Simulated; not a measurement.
# Sn4Nb4Rh4, r2SCAN: a self-consistent calculation at fixed positions

Program: an electronic-structure code (development build), plane waves with its own PAW datasets. The cell is a slab in vacuum. It was generated, and needn't be a real material.

## Input

Lengths are in Å, energies in eV and positions fractional. Keys for the starting density, mixing and convergence are left out.

```yaml
crystal:
  lattice:
    - [4.397325, 0.0, 0.0]
    - [2.18088, 3.708849, 0.0]
    - [0.0, 0.0, 25.925499]
  atoms:
    - { symbol: Sn, position: [0.356453, 0.47052, 0.069788] }
    - { symbol: Sn, position: [0.737427, 0.831726, 0.209338] }
    - { symbol: Sn, position: [0.056449, 0.224646, 0.342473] }
    - { symbol: Sn, position: [0.367265, 0.619643, 0.4817] }
    - { symbol: Nb, position: [0.089687, 0.067893, 0.036414] }
    - { symbol: Nb, position: [0.407446, 0.500869, 0.172548] }
    - { symbol: Nb, position: [0.724892, 0.867015, 0.316378] }
    - { symbol: Nb, position: [0.051078, 0.248156, 0.448349] }
    - { symbol: Rh, position: [0.743604, 0.776155, 0.103381] }
    - { symbol: Rh, position: [0.047892, 0.215997, 0.236798] }
    - { symbol: Rh, position: [0.390788, 0.552659, 0.377748] }
    - { symbol: Rh, position: [0.658972, 0.008679, 0.519773] }
kpoints:
  mp_grid: { grid: [5, 5, 1], shift: [0.5, 0.0, 0.0] }
magnetization:
  spin_polarized: false
scf:
  occupations: { method: fermi_dirac, width: 0.0588 }
  lower_state_search: "off"
hamiltonian:
  pseudopotentials: { kind: paw }
  xc: r2scan
basis:
  ecutwfc: 500
```

## Result

- Free energy: -68060.7816 eV per cell, -5671.7318 eV per atom (its zero depends on the PAW datasets)
- Energy extrapolated to zero smearing: -68060.6829 eV per cell
- Valence electrons: 176
- k-points at the start of the run: 13
- Spin: not polarised

Electrons near each atom are the smooth valence density's integral over a sphere (radii in Å: Sn 1.40, Nb 1.40, Rh 1.40). The spheres may overlap, only waves up to 11 Å⁻¹ are summed, and the values aren't ionic charges.

| Atom | Electrons |
|---|---|
| Sn 1 | 12.92 |
| Sn 2 | 12.89 |
| Sn 3 | 12.92 |
| Sn 4 | 12.77 |
| Nb 5 | 11.29 |
| Nb 6 | 11.28 |
| Nb 7 | 11.36 |
| Nb 8 | 11.28 |
| Rh 9 | 16.34 |
| Rh 10 | 16.41 |
| Rh 11 | 16.36 |
| Rh 12 | 16.12 |

Long-wave Fourier components of the smooth valence density, as its integral over the cell times exp(-iG·r), in electrons:

| h k l | d, Å | Re | Im |
|---|---|---|---|
| 0 0 1 | 25.925 | -18.3 | -99.4 |
| 0 0 2 | 12.963 | 15.1 | -6.82 |
| 0 0 3 | 8.642 | -17.3 | -27.6 |
| 0 0 4 | 6.481 | 10.8 | -13.2 |
| 0 0 5 | 5.185 | -14.8 | -8.56 |
| 0 0 6 | 4.321 | 9.99 | -29.3 |
| 1 0 0 | 3.791 | -2.63 | -0.49 |
| 1 1 0 | 3.775 | -2.54 | 2.55 |
| 1 0 1 | 3.751 | 7.91 | -3.87 |
| 1 0 -1 | 3.751 | 5.59 | 8.32 |
| 1 1 1 | 3.735 | -12.2 | 7.28 |
| 1 1 -1 | 3.735 | -0.12 | -6.09 |
| 0 1 0 | 3.709 | -0.19 | 1.72 |
| 0 0 7 | 3.704 | -49.2 | -4.13 |

This state isn't known to be the ground state.
